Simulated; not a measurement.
# O3Sn2K2, a composed functional: a self-consistent calculation at fixed positions

Program: an electronic-structure code (development build), plane waves with its own PAW datasets. The cell is strained, with displaced atoms. It was generated, and needn't be a real material.

## Input

Lengths are in Å, energies in eV and positions fractional. Keys for the starting density, mixing and convergence are left out.

```yaml
crystal:
  lattice:
    - [3.040963, 1.756958, 4.84378]
    - [-3.036493, 1.758087, 4.840562]
    - [0.003213, -3.507514, 4.839439]
  atoms:
    - { symbol: O, position: [0.011401, 0.997677, 0.474729] }
    - { symbol: O, position: [0.496913, 0.007064, 0.992727] }
    - { symbol: O, position: [0.991747, 0.501563, 0.972393] }
    - { symbol: Sn, position: [0.23371, 0.238019, 0.250086] }
    - { symbol: Sn, position: [0.752753, 0.718243, 0.750202] }
    - { symbol: K, position: [0.991511, 0.014554, 0.008718] }
    - { symbol: K, position: [0.486647, 0.537976, 0.49764] }
kpoints:
  mp_grid: { grid: [4, 4, 4], shift: [0.5, 0.5, 0.5] }
magnetization:
  spin_polarized: false
scf:
  occupations: { method: fermi_dirac }
  lower_state_search: "off"
hamiltonian:
  pseudopotentials: { kind: paw }
  xc: { exchange: rpw86, correlation: lda }
basis:
  ecutwfc: 420
```

## Result

- Free energy: -17159.5011 eV per cell, -2451.3573 eV per atom (its zero depends on the PAW datasets)
- Energy extrapolated to zero smearing: -17159.5011 eV per cell
- Valence electrons: 64
- k-points at the start of the run: 32
- Spin: not polarised

Electrons near each atom are the smooth valence density's integral over a sphere (radii in Å: O 0.95, Sn 1.40, K 1.40). The spheres may overlap, only waves up to 11 Å⁻¹ are summed, and the values aren't ionic charges.

| Atom | Electrons |
|---|---|
| O 1 | 5.68 |
| O 2 | 5.64 |
| O 3 | 5.70 |
| Sn 4 | 12.41 |
| Sn 5 | 12.30 |
| K 6 | 7.85 |
| K 7 | 7.85 |

Long-wave Fourier components of the smooth valence density, as its integral over the cell times exp(-iG·r), in electrons:

| h k l | d, Å | Re | Im |
|---|---|---|---|
| 1 0 0 | 4.950 | 6.83 | -0.39 |
| 0 1 0 | 4.949 | 4.39 | 0.68 |
| 0 0 1 | 4.948 | 5.53 | -0.15 |
| 1 1 1 | 4.841 | -16.4 | -1.49 |
| 1 1 0 | 4.265 | -12.7 | -5.26 |
| 1 0 1 | 4.263 | -13.1 | 0.14 |
| 0 1 1 | 4.258 | -12.7 | -6.92 |
| 0 1 -1 | 3.040 | 21.9 | 1.85 |
| 1 0 -1 | 3.039 | 22.1 | 2.26 |
| 1 -1 0 | 3.039 | 21.6 | -0.11 |
| 2 1 1 | 2.991 | 21.3 | 1.88 |
| 1 2 1 | 2.988 | 20.2 | 2.69 |
| 1 1 2 | 2.988 | 21.4 | 0.60 |
| 1 1 -1 | 2.591 | -12.2 | 2.52 |

This state isn't known to be the ground state.
